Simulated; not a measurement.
# Nb3CsO10Sr2, a composed functional: a self-consistent calculation at fixed positions

Program: an electronic-structure code (development build), plane waves with its own PAW datasets. The cell is strained, with displaced atoms. It was generated, and needn't be a real material.

## Input

Lengths are in Å, energies in eV and positions fractional. Keys for the starting density, mixing and convergence are left out.

```yaml
crystal:
  lattice:
    - [3.87083791, 0.01263681, -0.00759343]
    - [0.01263681, 3.89159141, -0.00383799]
    - [-0.02995244, -0.01513901, 15.44477727]
  atoms:
    - { symbol: Nb, position: [0.00157084, 0.00400264, 0.28504091] }
    - { symbol: Nb, position: [0.99992349, 0.99414788, 0.71705421] }
    - { symbol: Cs, position: [0.50631518, 0.49465795, 0.50095899] }
    - { symbol: Nb, position: [0.01241562, 0.00496939, 0.99940787] }
    - { symbol: O, position: [0.99383184, 0.99187121, 0.12799057] }
    - { symbol: O, position: [0.00058456, 0.9942051, 0.87121921] }
    - { symbol: O, position: [0.00308324, 0.50141724, 0.00074322] }
    - { symbol: O, position: [0.491777, 0.00204049, 2.094e-05] }
    - { symbol: Sr, position: [0.50576096, 0.50476695, 0.14396598] }
    - { symbol: Sr, position: [0.50180871, 0.50502394, 0.85695499] }
    - { symbol: O, position: [0.9909591, 0.99890441, 0.38819217] }
    - { symbol: O, position: [0.99873677, 0.0021737, 0.60983113] }
    - { symbol: O, position: [0.00791365, 0.5027649, 0.25744636] }
    - { symbol: O, position: [0.50305225, 0.99728993, 0.25772108] }
    - { symbol: O, position: [0.99506815, 0.4997932, 0.74143084] }
    - { symbol: O, position: [0.49448216, 0.00010755, 0.74314959] }
kpoints:
  mp_grid: { grid: [5, 5, 2], shift: [0.5, 0.0, 0.0] }
magnetization:
  spin_polarized: false
scf:
  occupations: { method: methfessel_paxton, width: 0.0126 }
  lower_state_search: "off"
hamiltonian:
  pseudopotentials: { kind: paw }
  xc:
    exchange: { pbe: { weight: 1.0, kappa: 1.196, mu: 0.2704 } }
    correlation: pbesol
basis:
  ecutwfc: 420
```

## Result

- Free energy: -32469.4826 eV per cell, -2029.3427 eV per atom (its zero depends on the PAW datasets)
- Energy extrapolated to zero smearing: -32469.4826 eV per cell
- Valence electrons: 128
- k-points at the start of the run: 26
- Spin: not polarised

Electrons near each atom are the smooth valence density's integral over a sphere (radii in Å: Nb 1.40, Cs 1.40, O 0.95, Sr 1.40). The spheres may overlap, only waves up to 11 Å⁻¹ are summed, and the values aren't ionic charges.

| Atom | Electrons |
|---|---|
| Nb 1 | 12.98 |
| Nb 2 | 12.74 |
| Cs 3 | 6.71 |
| Nb 4 | 12.40 |
| O 5 | 5.74 |
| O 6 | 5.75 |
| O 7 | 5.85 |
| O 8 | 5.87 |
| Sr 9 | 8.07 |
| Sr 10 | 8.07 |
| O 11 | 6.00 |
| O 12 | 5.90 |
| O 13 | 5.82 |
| O 14 | 5.83 |
| O 15 | 5.83 |
| O 16 | 5.83 |

Long-wave Fourier components of the smooth valence density, as its integral over the cell times exp(-iG·r), in electrons:

| h k l | d, Å | Re | Im |
|---|---|---|---|
| 0 0 1 | 15.445 | 20.5 | 0.02 |
| 0 0 2 | 7.722 | -16.0 | 0.21 |
| 0 0 3 | 5.148 | 13.9 | 0.10 |
| 0 1 0 | 3.892 | 29.2 | 0.63 |
| 1 0 0 | 3.871 | 29.2 | -0.30 |
| 0 0 4 | 3.861 | 23.5 | -0.57 |
| 0 1 -1 | 3.775 | 1.27 | 0.37 |
| 0 1 1 | 3.772 | 0.88 | 0.45 |
| 1 0 -1 | 3.758 | 0.75 | -1.12 |
| 1 0 1 | 3.751 | 1.19 | -1.11 |
| 0 1 -2 | 3.478 | -6.40 | -1.20 |
| 0 1 2 | 3.473 | -6.11 | -0.28 |
| 1 0 -2 | 3.466 | -6.39 | -0.69 |
| 1 0 2 | 3.455 | -6.05 | -0.48 |

This state isn't known to be the ground state.
